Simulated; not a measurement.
# Yb4Ge8Li4, PBE: a self-consistent calculation at fixed positions

Program: an electronic-structure code (development build), plane waves with its own PAW datasets. The cell is strained, with displaced atoms. It was generated, and needn't be a real material.

## Input

Lengths are in Å, energies in eV and positions fractional. Keys for the starting density, mixing and convergence are left out.

```yaml
crystal:
  lattice:
    - [8.017607, 0.002999, -0.000146]
    - [0.001467, 3.926529, 0.001176]
    - [-0.000193, 0.003189, 10.641063]
  atoms:
    - { symbol: Yb, position: [0.132792, 0.319892, 0.351615] }
    - { symbol: Yb, position: [0.389152, 0.747156, 0.854043] }
    - { symbol: Yb, position: [0.621866, 0.286815, 0.139335] }
    - { symbol: Yb, position: [0.860383, 0.730289, 0.636414] }
    - { symbol: Ge, position: [0.155964, 0.243878, 0.670821] }
    - { symbol: Ge, position: [0.349609, 0.773654, 0.177404] }
    - { symbol: Ge, position: [0.662011, 0.255418, 0.830292] }
    - { symbol: Ge, position: [0.862918, 0.734509, 0.319099] }
    - { symbol: Ge, position: [0.227894, 0.257057, 0.059373] }
    - { symbol: Ge, position: [0.255896, 0.753357, 0.553062] }
    - { symbol: Ge, position: [0.731572, 0.296654, 0.46282] }
    - { symbol: Ge, position: [0.771007, 0.738721, 0.935062] }
    - { symbol: Li, position: [0.486119, 0.253694, 0.614949] }
    - { symbol: Li, position: [0.014007, 0.784068, 0.112754] }
    - { symbol: Li, position: [0.996705, 0.211622, 0.888301] }
    - { symbol: Li, position: [0.504661, 0.734709, 0.384492] }
kpoints:
  mp_grid: { grid: [3, 5, 2], shift: [0.5, 0.0, 0.0] }
magnetization:
  spin_polarized: false
scf:
  occupations: { method: fermi_dirac }
  lower_state_search: "off"
hamiltonian:
  pseudopotentials: { kind: paw }
  xc: pbe
basis:
  ecutwfc: 420
```

## Result

- Free energy: -90366.4360 eV per cell, -5647.9022 eV per atom (its zero depends on the PAW datasets)
- Energy extrapolated to zero smearing: -90366.1889 eV per cell
- Valence electrons: 220
- k-points at the start of the run: 16
- Spin: not polarised

Electrons near each atom are the smooth valence density's integral over a sphere (radii in Å: Yb 1.40, Ge 1.40, Li 1.40). The spheres may overlap, only waves up to 11 Å⁻¹ are summed, and the values aren't ionic charges.

| Atom | Electrons |
|---|---|
| Yb 1 | 22.05 |
| Yb 2 | 21.97 |
| Yb 3 | 21.97 |
| Yb 4 | 22.03 |
| Ge 5 | 13.03 |
| Ge 6 | 13.07 |
| Ge 7 | 13.14 |
| Ge 8 | 12.93 |
| Ge 9 | 13.01 |
| Ge 10 | 13.03 |
| Ge 11 | 12.97 |
| Ge 12 | 13.09 |
| Li 13 | 2.81 |
| Li 14 | 2.84 |
| Li 15 | 2.79 |
| Li 16 | 2.78 |

Long-wave Fourier components of the smooth valence density, as its integral over the cell times exp(-iG·r), in electrons:

| h k l | d, Å | Re | Im |
|---|---|---|---|
| 0 0 1 | 10.641 | -0.56 | 0.52 |
| 1 0 0 | 8.018 | -1.13 | 0.98 |
| 1 0 -1 | 6.404 | -32.2 | 3.68 |
| 1 0 1 | 6.403 | -44.5 | -1.63 |
| 0 0 2 | 5.321 | -7.37 | -2.74 |
| 1 0 -2 | 4.433 | 5.78 | 3.73 |
| 1 0 2 | 4.433 | -4.37 | 3.37 |
| 2 0 0 | 4.009 | -50.3 | -1.09 |
| 0 1 0 | 3.926 | -17.9 | 2.44 |
| 2 0 -1 | 3.752 | 30.2 | 3.37 |
| 2 0 1 | 3.751 | -18.6 | -4.36 |
| 0 1 1 | 3.684 | -18.7 | 5.37 |
| 0 1 -1 | 3.683 | 31.8 | -10.3 |
| 0 0 3 | 3.547 | -5.81 | 7.65 |

This state isn't known to be the ground state.
